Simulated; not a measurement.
# CaO2H2, RPBE: a self-consistent calculation at fixed positions

Program: an electronic-structure code (development build), plane waves with its own PAW datasets. The cell is strained, with displaced atoms. It was generated, and needn't be a real material.

## Input

Lengths are in Å, energies in eV and positions fractional. Keys for the starting density, mixing and convergence are left out.

```yaml
crystal:
  lattice:
    - [3.577589, 0.015139, 0.019085]
    - [-1.775684, 3.012382, -0.066874]
    - [0.026057, -0.090387, 4.968516]
  atoms:
    - { symbol: Ca, position: [0.999998, 0.994163, 0.994245] }
    - { symbol: O, position: [0.334858, 0.665925, 0.233171] }
    - { symbol: O, position: [0.657769, 0.335852, 0.764649] }
    - { symbol: H, position: [0.323989, 0.666135, 0.417052] }
    - { symbol: H, position: [0.676396, 0.336184, 0.5861] }
kpoints:
  mp_grid: { grid: [6, 6, 4], shift: [0.0, 0.5, 0.5] }
magnetization:
  spin_polarized: false
scf:
  occupations: { method: fermi_dirac }
  lower_state_search: "off"
hamiltonian:
  pseudopotentials: { kind: paw }
  xc: rpbe
basis:
  ecutwfc: 420
```

## Result

- Free energy: -2995.5955 eV per cell, -599.1191 eV per atom (its zero depends on the PAW datasets)
- Energy extrapolated to zero smearing: -2995.5955 eV per cell
- Valence electrons: 24
- k-points at the start of the run: 72
- Spin: not polarised

Electrons near each atom are the smooth valence density's integral over a sphere (radii in Å: Ca 1.40, O 0.95, H 0.66). The spheres may overlap, only waves up to 11 Å⁻¹ are summed, and the values aren't ionic charges.

| Atom | Electrons |
|---|---|
| Ca 1 | 8.63 |
| O 2 | 5.93 |
| O 3 | 5.96 |
| H 4 | 1.22 |
| H 5 | 1.30 |

Long-wave Fourier components of the smooth valence density, as its integral over the cell times exp(-iG·r), in electrons:

| h k l | d, Å | Re | Im |
|---|---|---|---|
| 0 0 1 | 4.966 | 7.56 | 0.29 |
| 1 0 0 | 3.090 | 0.38 | -0.11 |
| 1 -1 0 | 3.066 | 0.89 | -0.35 |
| 0 1 0 | 3.018 | 0.46 | 0.23 |
| 1 -1 1 | 2.642 | 12.9 | 0.24 |
| 1 0 -1 | 2.635 | 12.5 | -0.06 |
| 0 1 -1 | 2.623 | -2.52 | 0.10 |
| 1 0 1 | 2.612 | -2.49 | -0.04 |
| 1 -1 -1 | 2.576 | -2.65 | -0.52 |
| 0 1 1 | 2.538 | 12.2 | 0.34 |
| 0 0 2 | 2.483 | -2.78 | 0.23 |
| 1 -1 2 | 1.957 | 6.61 | 0.31 |
| 0 1 -2 | 1.954 | 5.84 | -0.15 |
| 1 0 -2 | 1.945 | 6.89 | -0.24 |

This state isn't known to be the ground state.
